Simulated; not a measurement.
# N9Zr9Ag4O8Al4, r2SCAN: a self-consistent calculation at fixed positions

Program: an electronic-structure code (development build), plane waves with its own PAW datasets. The cell is a stack of two films. It was generated, and needn't be a real material.

## Input

Lengths are in Å, energies in eV and positions fractional. Keys for the starting density, mixing and convergence are left out.

```yaml
crystal:
  lattice:
    - [3.085549, -0.014616, 0.018218]
    - [-1.530117, -2.676975, -0.013755]
    - [0.291891, 0.085959, 49.825004]
  atoms:
    - { symbol: "N", position: [0.270421, 0.449412, 0.045354] }
    - { symbol: "N", position: [0.591195, 0.094191, 0.105715] }
    - { symbol: "N", position: [0.911536, 0.756295, 0.165307] }
    - { symbol: "N", position: [0.242266, 0.4292, 0.226006] }
    - { symbol: "N", position: [0.582128, 0.084968, 0.287081] }
    - { symbol: "N", position: [0.932092, 0.763957, 0.346973] }
    - { symbol: "N", position: [0.255627, 0.427228, 0.407251] }
    - { symbol: "N", position: [0.57022, 0.073995, 0.46796] }
    - { symbol: "N", position: [0.91445, 0.752017, 0.528041] }
    - { symbol: Zr, position: [0.576831, 0.080955, 0.015725] }
    - { symbol: Zr, position: [0.929954, 0.767398, 0.07537] }
    - { symbol: Zr, position: [0.254356, 0.437245, 0.135399] }
    - { symbol: Zr, position: [0.591751, 0.101666, 0.195228] }
    - { symbol: Zr, position: [0.912551, 0.766106, 0.256687] }
    - { symbol: Zr, position: [0.258125, 0.43225, 0.316393] }
    - { symbol: Zr, position: [0.585979, 0.095132, 0.376889] }
    - { symbol: Zr, position: [0.915514, 0.749878, 0.437232] }
    - { symbol: Zr, position: [0.241997, 0.417586, 0.49759] }
    - { symbol: Ag, position: [0.070297, 0.715058, 0.594624] }
    - { symbol: Ag, position: [0.071721, 0.734879, 0.81575] }
    - { symbol: Ag, position: [0.737186, 0.058022, 0.705848] }
    - { symbol: Ag, position: [0.743331, 0.066128, 0.926644] }
    - { symbol: O, position: [0.063485, 0.729271, 0.558203] }
    - { symbol: O, position: [0.074782, 0.721179, 0.778124] }
    - { symbol: O, position: [0.748114, 0.069508, 0.668089] }
    - { symbol: O, position: [0.738547, 0.055592, 0.888025] }
    - { symbol: O, position: [0.066002, 0.717684, 0.633205] }
    - { symbol: O, position: [0.083182, 0.735967, 0.853235] }
    - { symbol: O, position: [0.735152, 0.054631, 0.743507] }
    - { symbol: O, position: [0.751761, 0.06742, 0.963767] }
    - { symbol: Al, position: [0.410747, 0.396656, 0.760707] }
    - { symbol: Al, position: [0.398188, 0.398695, 0.98007] }
    - { symbol: Al, position: [0.401148, 0.39022, 0.650358] }
    - { symbol: Al, position: [0.397646, 0.383977, 0.870631] }
kpoints:
  mp_grid: { grid: [7, 7, 1], shift: [0.0, 0.0, 0.0] }
magnetization:
  spin_polarized: false
scf:
  occupations: { method: fermi_dirac }
  lower_state_search: "off"
hamiltonian:
  pseudopotentials: { kind: paw }
  xc: r2scan
basis:
  ecutwfc: 500
```

## Result

- Free energy: -78373.2984 eV per cell, -2305.0970 eV per atom (its zero depends on the PAW datasets)
- Energy extrapolated to zero smearing: -78373.1593 eV per cell
- Valence electrons: 289
- k-points at the start of the run: 25
- Spin: not polarised

Electrons near each atom are the smooth valence density's integral over a sphere (radii in Å: N 1.02, Zr 1.40, Ag 1.40, O 0.95, Al 1.40). The spheres may overlap, only waves up to 11 Å⁻¹ are summed, and the values aren't ionic charges.

| Atom | Electrons |
|---|---|
| N 1 | 4.95 |
| N 2 | 4.96 |
| N 3 | 4.97 |
| N 4 | 4.93 |
| N 5 | 4.97 |
| N 6 | 4.96 |
| N 7 | 4.96 |
| N 8 | 4.95 |
| N 9 | 4.71 |
| Zr 10 | 10.55 |
| Zr 11 | 10.24 |
| Zr 12 | 10.26 |
| Zr 13 | 10.22 |
| Zr 14 | 10.21 |
| Zr 15 | 10.25 |
| Zr 16 | 10.23 |
| Zr 17 | 10.23 |
| Zr 18 | 10.21 |
| Ag 19 | 18.62 |
| Ag 20 | 18.75 |
| Ag 21 | 18.71 |
| Ag 22 | 18.69 |
| O 23 | 5.61 |
| O 24 | 5.90 |
| O 25 | 5.89 |
| O 26 | 5.87 |
| O 27 | 5.88 |
| O 28 | 5.90 |
| O 29 | 5.90 |
| O 30 | 5.91 |
| Al 31 | 3.08 |
| Al 32 | 3.21 |
| Al 33 | 3.05 |
| Al 34 | 3.06 |

Long-wave Fourier components of the smooth valence density, as its integral over the cell times exp(-iG·r), in electrons:

| h k l | d, Å | Re | Im |
|---|---|---|---|
| 0 0 1 | 49.822 | 1.01 | 7.85 |
| 0 0 2 | 24.911 | -5.78 | 1.02 |
| 0 0 3 | 16.607 | 0.23 | 0.93 |
| 0 0 4 | 12.456 | -5.81 | 1.45 |
| 0 0 5 | 9.964 | -0.51 | 0.84 |
| 0 0 6 | 8.304 | -7.54 | 3.84 |
| 0 0 7 | 7.117 | -0.21 | -0.55 |
| 0 0 8 | 6.228 | -20.4 | 11.4 |
| 0 0 9 | 5.536 | -23.7 | -32.0 |
| 0 0 10 | 4.982 | 22.0 | -17.9 |
| 0 0 11 | 4.529 | 0.97 | 1.14 |
| 0 0 12 | 4.152 | 7.96 | -9.32 |
| 0 0 13 | 3.833 | 1.52 | 2.09 |
| 0 0 14 | 3.559 | 7.36 | -9.97 |

This state isn't known to be the ground state.
